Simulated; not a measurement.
# Ir4Ho2Si4, PBE: a self-consistent calculation at fixed positions

Program: an electronic-structure code (development build), plane waves with its own PAW datasets. The cell is a known structure type with other elements put in, then strained and with its atoms displaced. It was generated, and needn't be a real material.

## Input

Lengths are in Å, energies in eV and positions fractional. Keys for the starting density, mixing and convergence are left out.

```yaml
crystal:
  lattice:
    - [4.138367, -0.012006, -0.051955]
    - [-0.012006, 4.09028, -0.020488]
    - [-0.115989, -0.045739, 8.973127]
  atoms:
    - { symbol: Ir, position: [0.003351, 0.505226, 0.638404] }
    - { symbol: Ir, position: [0.501596, 0.009377, 0.361283] }
    - { symbol: Ho, position: [0.00279, 0.50797, 0.238852] }
    - { symbol: Ho, position: [0.492571, 0.997758, 0.752283] }
    - { symbol: Si, position: [0.008603, 0.985466, 0.495428] }
    - { symbol: Si, position: [0.515799, 0.497937, 0.48424] }
    - { symbol: Ir, position: [0.028095, 0.015127, 0.005674] }
    - { symbol: Ir, position: [0.508632, 0.496734, 0.99057] }
    - { symbol: Si, position: [0.002481, 0.518471, 0.897261] }
    - { symbol: Si, position: [0.513751, 0.992153, 0.096007] }
kpoints:
  mp_grid: { grid: [4, 5, 2], shift: [0.0, 0.5, 0.0] }
magnetization:
  spin_polarized: false
scf:
  occupations: { method: fermi_dirac }
  lower_state_search: "off"
hamiltonian:
  pseudopotentials: { kind: paw }
  xc: pbe
basis:
  ecutwfc: 420
```

## Result

- Free energy: -72924.8444 eV per cell, -7292.4844 eV per atom (its zero depends on the PAW datasets)
- Energy extrapolated to zero smearing: -72924.1545 eV per cell
- Valence electrons: 126
- k-points at the start of the run: 22
- Spin: not polarised

Electrons near each atom are the smooth valence density's integral over a sphere (radii in Å: Ir 1.40, Ho 1.40, Si 1.40). The spheres may overlap, only waves up to 11 Å⁻¹ are summed, and the values aren't ionic charges.

| Atom | Electrons |
|---|---|
| Ir 1 | 16.40 |
| Ir 2 | 16.53 |
| Ho 3 | 19.13 |
| Ho 4 | 19.10 |
| Si 5 | 3.98 |
| Si 6 | 4.02 |
| Ir 7 | 16.76 |
| Ir 8 | 16.76 |
| Si 9 | 4.94 |
| Si 10 | 4.98 |

Long-wave Fourier components of the smooth valence density, as its integral over the cell times exp(-iG·r), in electrons:

| h k l | d, Å | Re | Im |
|---|---|---|---|
| 0 0 1 | 8.971 | 11.6 | 0.07 |
| 0 0 2 | 4.485 | -5.84 | -0.61 |
| 1 0 0 | 4.137 | -0.14 | -2.49 |
| 0 1 0 | 4.090 | -0.05 | -0.24 |
| 1 0 -1 | 3.794 | -0.11 | 10.1 |
| 0 1 -1 | 3.736 | -0.43 | -10.6 |
| 1 0 1 | 3.721 | 1.39 | -12.9 |
| 0 1 1 | 3.707 | -1.22 | 8.53 |
| 1 0 -2 | 3.080 | 0.39 | 22.1 |
| 0 1 -2 | 3.038 | -0.95 | -19.8 |
| 0 1 2 | 3.007 | 0.84 | 16.0 |
| 1 0 2 | 3.003 | -0.45 | -22.2 |
| 0 0 3 | 2.990 | 30.7 | -0.02 |
| 1 -1 0 | 2.917 | -26.6 | -3.28 |

This state isn't known to be the ground state.
